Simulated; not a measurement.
# NaZn4As3, a composed functional: a self-consistent calculation at fixed positions

Program: an electronic-structure code (development build), plane waves with its own PAW datasets. The cell is disordered. It was generated, and needn't be a real material.

## Input

Lengths are in Å, energies in eV and positions fractional. Keys for the starting density, mixing and convergence are left out.

```yaml
crystal:
  lattice:
    - [5.143604, 1.218158, -0.893299]
    - [-0.737249, 4.734572, -1.071688]
    - [-0.15968, 0.347845, 6.536113]
  atoms:
    - { symbol: Na, position: [0.7612, 0.005792, 0.311226] }
    - { symbol: Zn, position: [0.261013, 0.816326, 0.926318] }
    - { symbol: Zn, position: [0.322164, 0.397173, 0.159061] }
    - { symbol: Zn, position: [0.036895, 0.245487, 0.726824] }
    - { symbol: Zn, position: [0.806352, 0.447197, 0.05888] }
    - { symbol: As, position: [0.503416, 0.353465, 0.684565] }
    - { symbol: As, position: [0.744406, 0.817364, 0.750871] }
    - { symbol: As, position: [0.311339, 0.882772, 0.479554] }
kpoints:
  mp_grid: { grid: [4, 4, 3], shift: [0.5, 0.5, 0.5] }
magnetization:
  spin_polarized: false
scf:
  occupations: { method: fermi_dirac }
  lower_state_search: "off"
hamiltonian:
  pseudopotentials: { kind: paw }
  xc: { exchange: r2scan, correlation: pbesol }
basis:
  ecutwfc: 500
```

## Result

- Free energy: -29420.7465 eV per cell, -3677.5933 eV per atom (its zero depends on the PAW datasets)
- Energy extrapolated to zero smearing: -29420.6945 eV per cell
- Valence electrons: 102
- k-points at the start of the run: 24
- Spin: not polarised

Electrons near each atom are the smooth valence density's integral over a sphere (radii in Å: Na 1.40, Zn 1.40, As 1.40). The spheres may overlap, only waves up to 11 Å⁻¹ are summed, and the values aren't ionic charges.

| Atom | Electrons |
|---|---|
| Na 1 | 8.27 |
| Zn 2 | 11.03 |
| Zn 3 | 10.99 |
| Zn 4 | 11.15 |
| Zn 5 | 11.09 |
| As 6 | 13.99 |
| As 7 | 13.94 |
| As 8 | 13.94 |

Long-wave Fourier components of the smooth valence density, as its integral over the cell times exp(-iG·r), in electrons:

| h k l | d, Å | Re | Im |
|---|---|---|---|
| 0 0 1 | 6.374 | 2.41 | 19.1 |
| 1 0 0 | 5.256 | -9.19 | -3.36 |
| 0 1 0 | 4.827 | 1.17 | -0.70 |
| 1 0 -1 | 4.424 | 12.5 | 3.45 |
| 0 1 -1 | 4.152 | -16.1 | -3.07 |
| 1 0 1 | 3.766 | 3.57 | 3.64 |
| 1 1 0 | 3.716 | 5.60 | -4.02 |
| 0 1 1 | 3.602 | -18.7 | 1.34 |
| 1 1 -1 | 3.585 | -8.51 | -0.16 |
| 1 -1 0 | 3.414 | 2.74 | 0.93 |
| 0 0 2 | 3.187 | -12.5 | -9.46 |
| 1 -1 -1 | 3.012 | -4.42 | -12.3 |
| 1 -1 1 | 3.007 | 0.90 | 7.12 |
| 1 0 -2 | 2.946 | -3.66 | -23.1 |

This state isn't known to be the ground state.
